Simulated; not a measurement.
# TeLa, a composed functional: a self-consistent calculation at fixed positions

Program: an electronic-structure code (development build), plane waves with its own PAW datasets. The cell matches entry 4344351 of the Crystallography Open Database, at 0.996 times its volume per atom.

## Input

Lengths are in Å, energies in eV and positions fractional. Keys for the starting density, mixing and convergence are left out.

```yaml
crystal:
  lattice:
    - [0.0, 3.21417562, 3.21417562]
    - [3.21417562, 0.0, 3.21417562]
    - [3.21417562, 3.21417562, 0.0]
  atoms:
    - { symbol: Te, position: [0.5, 0.5, 0.5] }
    - { symbol: La, position: [0.0, 0.0, 0.0] }
kpoints:
  mp_grid: { grid: [5, 5, 5], shift: [0.0, 0.0, 0.0] }
magnetization:
  spin_polarized: false
scf:
  occupations: { method: fermi_dirac, width: 0.1158 }
  lower_state_search: "off"
hamiltonian:
  pseudopotentials: { kind: paw }
  xc:
    exchange: { pbe: { weight: 1.0, kappa: 0.901, mu: 0.2386 } }
    correlation: pbe
basis:
  ecutwfc: 420
```

## Result

- Free energy: -13273.6371 eV per cell, -6636.8185 eV per atom (its zero depends on the PAW datasets)
- Energy extrapolated to zero smearing: -13273.6079 eV per cell
- Valence electrons: 27
- k-points at the start of the run: 10
- Spin: not polarised

Electrons near each atom are the smooth valence density's integral over a sphere (radii in Å: Te 1.40, La 1.40). The spheres may overlap, only waves up to 11 Å⁻¹ are summed, and the values aren't ionic charges.

| Atom | Electrons |
|---|---|
| Te 1 | 14.28 |
| La 2 | 8.22 |

Long-wave Fourier components of the smooth valence density, as its integral over the cell times exp(-iG·r), in electrons:

| h k l | d, Å | Re | Im |
|---|---|---|---|
| 0 1 0 | 3.711 | -5.67 | 0.00 |
| 1 0 0 | 3.711 | -5.67 | 0.00 |
| 0 0 1 | 3.711 | -5.67 | 0.00 |
| 1 1 1 | 3.711 | -5.67 | 0.00 |
| 0 1 1 | 3.214 | 14.4 | 0.00 |
| 1 0 1 | 3.214 | 14.4 | 0.00 |
| 1 1 0 | 3.214 | 14.4 | 0.00 |
| 0 1 -1 | 2.273 | 9.21 | 0.00 |
| 1 0 -1 | 2.273 | 9.21 | 0.00 |
| 1 -1 0 | 2.273 | 9.21 | 0.00 |
| 1 1 2 | 2.273 | 9.21 | 0.00 |
| 1 2 1 | 2.273 | 9.21 | 0.00 |
| 2 1 1 | 2.273 | 9.21 | 0.00 |
| 0 2 1 | 1.938 | -4.39 | 0.00 |

This state isn't known to be the ground state.
